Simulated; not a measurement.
# Te4Na8, a composed functional: a self-consistent calculation at fixed positions

Program: an electronic-structure code (development build), plane waves with its own PAW datasets. The cell is a known structure type with other elements put in, then strained and with its atoms displaced. It was generated, and needn't be a real material.

## Input

Lengths are in Å, energies in eV and positions fractional. Keys for the starting density, mixing and convergence are left out.

```yaml
crystal:
  lattice:
    - [6.991631, 0.040712, 0.009085]
    - [0.025009, 4.253307, 0.012289]
    - [0.01087, 0.023936, 8.303935]
  atoms:
    - { symbol: Te, position: [0.235969, 0.235592, 0.897037] }
    - { symbol: Te, position: [0.251857, 0.7875, 0.389751] }
    - { symbol: Te, position: [0.760011, 0.257445, 0.601691] }
    - { symbol: Te, position: [0.745291, 0.713305, 0.111814] }
    - { symbol: Na, position: [0.145185, 0.250964, 0.576758] }
    - { symbol: Na, position: [0.369584, 0.762863, 0.079262] }
    - { symbol: Na, position: [0.640106, 0.246563, 0.922438] }
    - { symbol: Na, position: [0.843431, 0.733628, 0.433024] }
    - { symbol: Na, position: [0.016963, 0.253796, 0.186924] }
    - { symbol: Na, position: [0.478635, 0.742756, 0.678299] }
    - { symbol: Na, position: [0.516969, 0.210491, 0.317692] }
    - { symbol: Na, position: [0.981724, 0.734618, 0.814363] }
kpoints:
  mp_grid: { grid: [3, 4, 2], shift: [0.0, 0.5, 0.0] }
magnetization:
  spin_polarized: false
scf:
  occupations: { method: fermi_dirac }
  lower_state_search: "off"
hamiltonian:
  pseudopotentials: { kind: paw }
  xc: { exchange: b88, correlation: pbe }
basis:
  ecutwfc: 420
```

## Result

- Free energy: -39918.2527 eV per cell, -3326.5211 eV per atom (its zero depends on the PAW datasets)
- Energy extrapolated to zero smearing: -39918.2527 eV per cell
- Valence electrons: 136
- k-points at the start of the run: 12
- Spin: not polarised

Electrons near each atom are the smooth valence density's integral over a sphere (radii in Å: Te 1.40, Na 1.40). The spheres may overlap, only waves up to 11 Å⁻¹ are summed, and the values aren't ionic charges.

| Atom | Electrons |
|---|---|
| Te 1 | 14.40 |
| Te 2 | 14.42 |
| Te 3 | 14.43 |
| Te 4 | 14.42 |
| Na 5 | 8.66 |
| Na 6 | 8.66 |
| Na 7 | 8.59 |
| Na 8 | 8.69 |
| Na 9 | 8.43 |
| Na 10 | 8.39 |
| Na 11 | 8.46 |
| Na 12 | 8.42 |

Long-wave Fourier components of the smooth valence density, as its integral over the cell times exp(-iG·r), in electrons:

| h k l | d, Å | Re | Im |
|---|---|---|---|
| 0 0 1 | 8.304 | -1.05 | -1.02 |
| 1 0 0 | 6.991 | 0.33 | 0.53 |
| 1 0 1 | 5.355 | -4.35 | 1.47 |
| 1 0 -1 | 5.341 | -4.87 | -3.20 |
| 0 1 0 | 4.253 | 1.15 | -0.47 |
| 0 0 2 | 4.152 | 8.55 | -0.81 |
| 0 1 1 | 3.794 | 12.4 | -2.43 |
| 0 1 -1 | 3.777 | -17.1 | 1.64 |
| 1 1 0 | 3.652 | -3.79 | -10.5 |
| 1 -1 0 | 3.615 | -2.41 | -4.26 |
| 1 0 2 | 3.574 | 21.6 | 1.45 |
| 1 0 -2 | 3.566 | -22.6 | 0.58 |
| 2 0 0 | 3.496 | -21.6 | -0.64 |
| 1 1 1 | 3.351 | -16.8 | 1.53 |

This state isn't known to be the ground state.
